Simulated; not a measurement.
# I4Zn7HgN4, PBEsol: a self-consistent calculation at fixed positions

Program: an electronic-structure code (development build), plane waves with its own PAW datasets. The cell is a crystal's, with a point defect. It was generated, and needn't be a real material.

## Input

Lengths are in Å, energies in eV and positions fractional. Keys for the starting density, mixing and convergence are left out.

```yaml
crystal:
  lattice:
    - [6.743366, 0.01205, 0.105362]
    - [0.014815, 7.82269, 0.016337]
    - [0.103195, 0.013014, 6.461229]
  atoms:
    - { symbol: I, position: [0.425642, 0.4028, 0.360632] }
    - { symbol: I, position: [0.573928, 0.615149, 0.86875] }
    - { symbol: I, position: [0.091265, 0.863616, 0.876326] }
    - { symbol: I, position: [0.907283, 0.122459, 0.367885] }
    - { symbol: Zn, position: [0.625906, 0.675924, 0.356447] }
    - { symbol: Zn, position: [0.366016, 0.312194, 0.834305] }
    - { symbol: Zn, position: [0.887128, 0.171903, 0.836168] }
    - { symbol: Zn, position: [0.147327, 0.806342, 0.356379] }
    - { symbol: Zn, position: [0.505603, 0.963528, 0.664569] }
    - { symbol: Zn, position: [0.525419, 0.017652, 0.150196] }
    - { symbol: Hg, position: [0.014905, 0.485791, 0.137604] }
    - { symbol: Zn, position: [0.956874, 0.52518, 0.641807] }
    - { symbol: "N", position: [0.43396, 0.855118, 0.368397] }
    - { symbol: "N", position: [0.556905, 0.134358, 0.870706] }
    - { symbol: "N", position: [0.065994, 0.377503, 0.876711] }
    - { symbol: "N", position: [0.932295, 0.63301, 0.386435] }
kpoints:
  mp_grid: { grid: [3, 3, 3], shift: [0.5, 0.0, 0.0] }
magnetization:
  spin_polarized: false
scf:
  occupations: { method: fermi_dirac }
  lower_state_search: "off"
hamiltonian:
  pseudopotentials: { kind: paw }
  xc: pbesol
total_charge: -1
basis:
  ecutwfc: 420
```

## Result

- Free energy: -67869.3373 eV per cell, -4241.8336 eV per atom (its zero depends on the PAW datasets)
- Energy extrapolated to zero smearing: -67869.2832 eV per cell
- Valence electrons: 193
- k-points at the start of the run: 14
- Spin: not polarised

Electrons near each atom are the smooth valence density's integral over a sphere (radii in Å: I 1.40, Zn 1.40, Hg 1.40, N 1.02). The spheres may overlap, only waves up to 11 Å⁻¹ are summed, and the values aren't ionic charges.

| Atom | Electrons |
|---|---|
| I 1 | 15.19 |
| I 2 | 15.14 |
| I 3 | 15.13 |
| I 4 | 15.11 |
| Zn 5 | 11.58 |
| Zn 6 | 11.44 |
| Zn 7 | 11.21 |
| Zn 8 | 11.41 |
| Zn 9 | 11.32 |
| Zn 10 | 11.35 |
| Hg 11 | 19.01 |
| Zn 12 | 11.53 |
| N 13 | 4.80 |
| N 14 | 4.77 |
| N 15 | 4.89 |
| N 16 | 4.88 |

Long-wave Fourier components of the smooth valence density, as its integral over the cell times exp(-iG·r), in electrons:

| h k l | d, Å | Re | Im |
|---|---|---|---|
| 0 1 0 | 7.823 | -11.1 | 4.42 |
| 1 0 0 | 6.741 | 4.74 | 1.27 |
| 0 0 1 | 6.459 | 4.16 | -3.78 |
| 1 1 0 | 5.115 | -7.42 | -0.84 |
| 1 -1 0 | 5.097 | -13.1 | 4.40 |
| 0 1 1 | 4.990 | 5.40 | -2.58 |
| 0 1 -1 | 4.971 | -9.70 | -15.7 |
| 1 0 1 | 4.739 | 4.03 | -7.96 |
| 1 0 -1 | 4.592 | 5.14 | -0.84 |
| 1 1 1 | 4.063 | -2.13 | 2.32 |
| 1 -1 1 | 4.043 | 1.16 | 4.57 |
| 1 -1 -1 | 3.961 | -10.1 | -6.57 |
| 1 1 -1 | 3.959 | -10.4 | 1.55 |
| 0 2 0 | 3.911 | 19.1 | -1.68 |

This state isn't known to be the ground state.
